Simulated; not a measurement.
# Os2TbGe2, r2SCAN: a self-consistent calculation at fixed positions

Program: an electronic-structure code (development build), plane waves with its own PAW datasets. The cell is a known structure type with other elements put in, then strained and with its atoms displaced. It was generated, and needn't be a real material.

## Input

Lengths are in Å, energies in eV and positions fractional. Keys for the starting density, mixing and convergence are left out.

```yaml
crystal:
  lattice:
    - [0.020226, 4.30044, -0.01038]
    - [4.223348, 0.020226, 0.000703]
    - [2.120964, 2.17248, -5.00544]
  atoms:
    - { symbol: Os, position: [0.734207, 0.212347, 0.493254] }
    - { symbol: Os, position: [0.251405, 0.745463, 0.502222] }
    - { symbol: Tb, position: [0.03199, 0.066488, 0.976027] }
    - { symbol: Ge, position: [0.369065, 0.353808, 0.304126] }
    - { symbol: Ge, position: [0.605511, 0.638336, 0.760579] }
kpoints:
  mp_grid: { grid: [5, 5, 4], shift: [0.0, 0.5, 0.0] }
magnetization:
  spin_polarized: true
scf:
  occupations: { method: fermi_dirac }
hamiltonian:
  pseudopotentials: { kind: paw }
  xc: r2scan
basis:
  ecutwfc: 500
```

## Result

- Free energy: -41358.9751 eV per cell, -8271.7950 eV per atom (its zero depends on the PAW datasets)
- Energy extrapolated to zero smearing: -41358.9242 eV per cell
- Valence electrons: 79
- k-points at the start of the run: 51
- Spin: collinear
- Total spin moment of the cell: about 6.1 μB

Electrons near each atom are the smooth valence density's integral over a sphere (radii in Å: Os 1.40, Tb 1.40, Ge 1.40). The spheres may overlap, only waves up to 11 Å⁻¹ are summed, and the values aren't ionic charges. The spin moments are the program's own, from other spheres that don't overlap.

| Atom | Electrons | Spin moment, μB |
|---|---|---|
| Os 1 | 15.21 | 0.01 |
| Os 2 | 15.15 | 0.01 |
| Tb 3 | 16.68 | 5.99 |
| Ge 4 | 14.00 | 0.00 |
| Ge 5 | 13.56 | 0.00 |

Long-wave Fourier components of the smooth valence density, as its integral over the cell times exp(-iG·r), in electrons:

| h k l | d, Å | Re | Im |
|---|---|---|---|
| 0 0 1 | 5.001 | -14.0 | 2.60 |
| 1 0 1 | 3.958 | 3.13 | 0.95 |
| 1 0 0 | 3.944 | -4.05 | -4.11 |
| 0 1 0 | 3.891 | 1.00 | -5.60 |
| 0 1 1 | 3.890 | -4.72 | -1.40 |
| 1 1 1 | 3.027 | 11.8 | -10.7 |
| 1 -1 0 | 2.999 | 12.1 | 5.17 |
| 1 0 2 | 2.641 | 23.6 | -4.23 |
| 1 0 -1 | 2.629 | 23.3 | 0.32 |
| 0 1 -1 | 2.617 | 22.3 | -2.17 |
| 0 1 2 | 2.616 | 26.0 | -6.18 |
| 1 1 2 | 2.594 | 20.9 | 1.04 |
| 1 1 0 | 2.586 | 22.0 | -3.22 |
| 1 -1 1 | 2.576 | 19.7 | 3.21 |

This state isn't known to be the ground state. An open f shell has many self-consistent states, and a run often ends in a higher one.
